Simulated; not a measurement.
# Ir8Cm4, PBE: a self-consistent calculation at fixed positions

Program: an electronic-structure code (development build), plane waves with its own PAW datasets. The cell is strained, with displaced atoms. It was generated, and needn't be a real material.

## Input

Lengths are in Å, energies in eV and positions fractional. Keys for the starting density, mixing and convergence are left out.

```yaml
crystal:
  lattice:
    - [-3.78244, 7.498483, 3.760011]
    - [3.784214, 0.008876, 3.744032]
    - [3.775785, 3.737261, 0.017306]
  atoms:
    - { symbol: Ir, position: [0.310871, 0.924476, 0.652382], spin: 1.0 }
    - { symbol: Ir, position: [0.816702, 0.444635, 0.588058], spin: 1.0 }
    - { symbol: Ir, position: [0.062459, 0.689634, 0.629377], spin: -1.0 }
    - { symbol: Ir, position: [0.559463, 0.18706, 0.641557], spin: 1.0 }
    - { symbol: Ir, position: [0.31511, 0.934185, 0.142983], spin: 1.0 }
    - { symbol: Ir, position: [0.809213, 0.438978, 0.160302], spin: -1.0 }
    - { symbol: Ir, position: [0.320609, 0.428515, 0.582774], spin: 1.0 }
    - { symbol: Ir, position: [0.789499, 0.93697, 0.629489], spin: -1.0 }
    - { symbol: Cm, position: [0.998975, 0.989364, 0.017435], spin: 7.0 }
    - { symbol: Cm, position: [0.513369, 0.48296, 0.000126], spin: -7.0 }
    - { symbol: Cm, position: [0.092166, 0.352262, 0.285739], spin: -7.0 }
    - { symbol: Cm, position: [0.61848, 0.871061, 0.237297], spin: 7.0 }
kpoints:
  mp_grid: { grid: [2, 4, 4], shift: [0.5, 0.5, 0.5] }
magnetization:
  spin_polarized: true
scf:
  occupations: { method: gaussian, width: 0.2294 }
hamiltonian:
  pseudopotentials: { kind: paw }
  xc: pbe
basis:
  ecutwfc: 420
```

## Result

- Free energy: -160265.7650 eV per cell, -13355.4804 eV per atom (its zero depends on the PAW datasets)
- Energy extrapolated to zero smearing: -160265.6487 eV per cell
- Valence electrons: 208
- k-points at the start of the run: 16
- Spin: collinear

Electrons near each atom are the smooth valence density's integral over a sphere (radii in Å: Ir 1.40, Cm 1.40). The spheres may overlap, only waves up to 11 Å⁻¹ are summed, and the values aren't ionic charges. The spin moments are the program's own, from other spheres that don't overlap.

| Atom | Electrons | Spin moment, μB |
|---|---|---|
| Ir 1 | 16.17 | 0.01 |
| Ir 2 | 16.44 | -0.01 |
| Ir 3 | 16.11 | 0.01 |
| Ir 4 | 16.39 | 0.01 |
| Ir 5 | 16.21 | 0.01 |
| Ir 6 | 16.44 | -0.02 |
| Ir 7 | 16.22 | 0.01 |
| Ir 8 | 16.31 | -0.02 |
| Cm 9 | 15.56 | 6.53 |
| Cm 10 | 15.57 | -6.51 |
| Cm 11 | 15.61 | -6.43 |
| Cm 12 | 15.60 | 6.52 |

Long-wave Fourier components of the smooth valence density, as its integral over the cell times exp(-iG·r), in electrons:

| h k l | d, Å | Re | Im |
|---|---|---|---|
| 1 0 0 | 8.686 | -1.31 | 4.39 |
| 0 1 1 | 4.553 | 5.83 | 8.94 |
| 0 1 0 | 4.510 | 0.88 | -0.15 |
| 1 0 1 | 4.504 | -0.67 | -3.51 |
| 1 1 1 | 4.344 | -15.2 | -9.64 |
| 2 0 0 | 4.343 | -5.58 | 8.58 |
| 1 -1 0 | 4.330 | -13.0 | -13.8 |
| 0 0 1 | 4.317 | -17.0 | 4.93 |
| 1 -1 -1 | 3.780 | 1.23 | -3.26 |
| 2 0 1 | 3.741 | 10.5 | -6.64 |
| 1 1 0 | 3.739 | -0.82 | -3.67 |
| 2 -1 0 | 3.450 | -4.45 | 2.41 |
| 2 1 1 | 3.445 | -3.64 | 0.05 |
| 1 0 -1 | 3.440 | -5.60 | 5.07 |

This state isn't known to be the ground state. An open f shell has many self-consistent states, and a run often ends in a higher one.
